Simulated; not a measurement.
# Ir2H2Sm, PBE: a self-consistent calculation at fixed positions

Program: an electronic-structure code (development build), plane waves with its own PAW datasets. The cell is a known structure type with other elements put in, at an estimated volume. It was generated, and needn't be a real material.

## Input

Lengths are in Å, energies in eV and positions fractional. Keys for the starting density, mixing and convergence are left out.

```yaml
crystal:
  lattice:
    - [0.0, 3.72279106, 0.0]
    - [3.72279106, 0.0, 0.0]
    - [1.86139503, 1.86139503, -4.58866245]
  atoms:
    - { symbol: Ir, position: [0.75, 0.25, 0.5] }
    - { symbol: Ir, position: [0.25, 0.75, 0.5] }
    - { symbol: H, position: [0.375, 0.375, 0.25] }
    - { symbol: H, position: [0.625, 0.625, 0.75] }
    - { symbol: Sm, position: [0.0, 0.0, 0.0] }
kpoints:
  mp_grid: { grid: [5, 5, 4], shift: [0.5, 0.5, 0.5] }
magnetization:
  spin_polarized: true
scf:
  occupations: { method: gaussian, width: 0.0119 }
hamiltonian:
  pseudopotentials: { kind: paw }
  xc: pbe
basis:
  ecutwfc: 420
```

## Result

- Free energy: -32146.4121 eV per cell, -6429.2824 eV per atom (its zero depends on the PAW datasets)
- Energy extrapolated to zero smearing: -32146.4119 eV per cell
- Valence electrons: 52
- k-points at the start of the run: 30
- Spin: collinear
- Total spin moment of the cell: about 4.8 μB

Electrons near each atom are the smooth valence density's integral over a sphere (radii in Å: Ir 1.40, H 0.66, Sm 1.40). The spheres may overlap, only waves up to 11 Å⁻¹ are summed, and the values aren't ionic charges. The spin moments are the program's own, from other spheres that don't overlap.

| Atom | Electrons | Spin moment, μB |
|---|---|---|
| Ir 1 | 16.17 | -0.30 |
| Ir 2 | 16.17 | -0.30 |
| H 3 | 0.56 | -0.01 |
| H 4 | 0.56 | -0.01 |
| Sm 5 | 13.93 | 5.35 |

Long-wave Fourier components of the smooth valence density, as its integral over the cell times exp(-iG·r), in electrons:

| h k l | d, Å | Re | Im |
|---|---|---|---|
| 0 0 1 | 4.589 | -14.9 | 0.00 |
| 0 1 0 | 3.450 | 8.94 | 0.00 |
| 1 0 0 | 3.450 | 8.94 | 0.00 |
| 0 1 1 | 3.450 | 8.94 | 0.00 |
| 1 0 1 | 3.450 | 8.94 | 0.00 |
| 1 1 1 | 2.632 | -8.55 | 0.00 |
| 1 -1 0 | 2.632 | -8.55 | 0.00 |
| 0 1 2 | 2.364 | 7.23 | 0.00 |
| 0 1 -1 | 2.364 | 7.23 | 0.00 |
| 1 0 2 | 2.364 | 7.23 | 0.00 |
| 1 0 -1 | 2.364 | 7.23 | 0.00 |
| 0 0 2 | 2.294 | 19.4 | 0.00 |
| 1 1 0 | 2.283 | 20.5 | 0.00 |
| 1 1 2 | 2.283 | 20.5 | 0.00 |

This state isn't known to be the ground state. An open f shell has many self-consistent states, and a run often ends in a higher one.
